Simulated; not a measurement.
# NdAg2In, a composed functional: a self-consistent calculation at fixed positions

Program: an electronic-structure code (development build), plane waves with its own PAW datasets. The cell matches entry 1509647 of the Crystallography Open Database, at 0.974 times its volume per atom.

## Input

Lengths are in Å, energies in eV and positions fractional. Keys for the starting density, mixing and convergence are left out.

```yaml
crystal:
  lattice:
    - [0.0, 3.491449, 3.491449]
    - [3.491449, 0.0, 3.491449]
    - [3.491449, 3.491449, 0.0]
  atoms:
    - { symbol: Nd, position: [0.5, 0.5, 0.5] }
    - { symbol: Ag, position: [0.25, 0.25, 0.25] }
    - { symbol: Ag, position: [0.75, 0.75, 0.75] }
    - { symbol: In, position: [0.0, 0.0, 0.0] }
kpoints:
  mp_grid: { grid: [3, 3, 3], shift: [0, 0, 0] }
magnetization:
  spin_polarized: false
scf:
  occupations: { method: fermi_dirac }
hamiltonian:
  pseudopotentials: { kind: paw }
  xc:
    exchange: pbe
    correlation: pbe
    exx: { coeff: 0.296, omega: 0.294 }
basis:
  ecutwfc: 420
```

## Result

The hybrid ran on the mesh above. Its free energy and density were then corrected to a 5×5×5 mesh, by adding the change that a PBE run showed between the two meshes.

- Free energy: -28123.1659 eV per cell, -7030.7915 eV per atom (its zero depends on the PAW datasets)
- Valence electrons: 65
- Spin: not polarised

Electrons near each atom are the smooth valence density's integral over a sphere (radii in Å: Nd 1.40, Ag 1.40, In 1.40). The spheres may overlap, only waves up to 11 Å⁻¹ are summed, and the values aren't ionic charges.

| Atom | Electrons |
|---|---|
| Nd 1 | 11.55 |
| Ag 2 | 18.19 |
| Ag 3 | 18.19 |
| In 4 | 11.51 |

Long-wave Fourier components of the smooth valence density, as its integral over the cell times exp(-iG·r), in electrons:

| h k l | d, Å | Re | Im |
|---|---|---|---|
| 0 0 1 | 4.032 | 0.60 | 0.00 |
| 0 1 0 | 4.032 | 0.61 | 0.00 |
| 1 0 0 | 4.032 | 0.60 | 0.00 |
| 1 1 1 | 4.032 | 0.60 | 0.00 |
| 0 1 1 | 3.491 | -11.7 | 0.00 |
| 1 0 1 | 3.491 | -11.7 | 0.00 |
| 1 1 0 | 3.491 | -11.7 | 0.00 |
| 0 1 -1 | 2.469 | 32.5 | 0.00 |
| 1 0 -1 | 2.469 | 32.5 | 0.00 |
| 1 1 2 | 2.469 | 32.5 | 0.00 |
| 1 2 1 | 2.469 | 32.5 | 0.00 |
| 1 -1 0 | 2.469 | 32.5 | 0.00 |
| 2 1 1 | 2.469 | 32.5 | 0.00 |
| 0 1 2 | 2.105 | 1.49 | 0.00 |

This state isn't known to be the ground state.
